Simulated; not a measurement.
# Rh3PdO8Zn2, PBE: a self-consistent calculation at fixed positions

Program: an electronic-structure code (development build), plane waves with its own PAW datasets. The cell is a crystal's, with a point defect. It was generated, and needn't be a real material.

## Input

Lengths are in Å, energies in eV and positions fractional. Keys for the starting density, mixing and convergence are left out.

```yaml
crystal:
  lattice:
    - [0.042234, 4.423746, 4.389527]
    - [4.370796, 0.018505, 4.413256]
    - [4.416943, 4.493621, -0.027641]
  atoms:
    - { symbol: Rh, position: [0.638155, 0.643104, 0.61501] }
    - { symbol: Rh, position: [0.092273, 0.634219, 0.618517] }
    - { symbol: Rh, position: [0.619026, 0.6206, 0.138942] }
    - { symbol: Pd, position: [0.663456, 0.097961, 0.600034] }
    - { symbol: O, position: [0.381922, 0.41388, 0.376336] }
    - { symbol: O, position: [0.388433, 0.895726, 0.846489] }
    - { symbol: O, position: [0.366519, 0.359459, 0.875446] }
    - { symbol: O, position: [0.879062, 0.388919, 0.868492] }
    - { symbol: O, position: [0.852867, 0.389505, 0.362022] }
    - { symbol: O, position: [0.861565, 0.877497, 0.866859] }
    - { symbol: O, position: [0.377511, 0.83261, 0.373881] }
    - { symbol: O, position: [0.923374, 0.852365, 0.376557] }
    - { symbol: Zn, position: [0.993506, 0.993956, 0.004479] }
    - { symbol: Zn, position: [0.263242, 0.257678, 0.244724] }
kpoints:
  mp_grid: { grid: [4, 4, 4], shift: [0.5, 0.5, 0.5] }
magnetization:
  spin_polarized: false
scf:
  occupations: { method: gaussian, width: 0.032 }
  lower_state_search: "off"
hamiltonian:
  pseudopotentials: { kind: paw }
  xc: pbe
total_charge: 1
basis:
  ecutwfc: 420
```

## Result

- Free energy: -37358.0138 eV per cell, -2668.4296 eV per atom (its zero depends on the PAW datasets)
- Energy extrapolated to zero smearing: -37358.0126 eV per cell
- Valence electrons: 140
- k-points at the start of the run: 32
- Spin: not polarised

Electrons near each atom are the smooth valence density's integral over a sphere (radii in Å: Rh 1.40, Pd 1.40, O 0.95, Zn 1.40). The spheres may overlap, only waves up to 11 Å⁻¹ are summed, and the values aren't ionic charges.

| Atom | Electrons |
|---|---|
| Rh 1 | 15.93 |
| Rh 2 | 16.55 |
| Rh 3 | 16.39 |
| Pd 4 | 17.25 |
| O 5 | 5.60 |
| O 6 | 5.54 |
| O 7 | 5.46 |
| O 8 | 5.58 |
| O 9 | 5.55 |
| O 10 | 5.57 |
| O 11 | 5.57 |
| O 12 | 5.69 |
| Zn 13 | 11.56 |
| Zn 14 | 11.33 |

Long-wave Fourier components of the smooth valence density, as its integral over the cell times exp(-iG·r), in electrons:

| h k l | d, Å | Re | Im |
|---|---|---|---|
| 0 0 1 | 5.150 | -14.3 | 7.28 |
| 1 1 1 | 5.107 | -10.1 | -18.3 |
| 0 1 0 | 5.078 | -8.62 | 14.8 |
| 1 0 0 | 5.043 | -6.29 | 15.4 |
| 1 0 1 | 4.449 | -4.26 | -0.47 |
| 1 1 0 | 4.415 | -1.63 | 3.04 |
| 0 1 1 | 4.372 | -1.43 | 0.56 |
| 0 1 -1 | 3.152 | 15.9 | -9.90 |
| 1 1 2 | 3.150 | 17.5 | 10.4 |
| 2 1 1 | 3.116 | 18.5 | -4.85 |
| 1 0 -1 | 3.108 | 17.5 | -8.19 |
| 1 2 1 | 3.106 | 17.6 | 1.38 |
| 1 -1 0 | 3.087 | 17.2 | 0.98 |
| 1 0 2 | 2.700 | 24.8 | 20.1 |

This state isn't known to be the ground state.
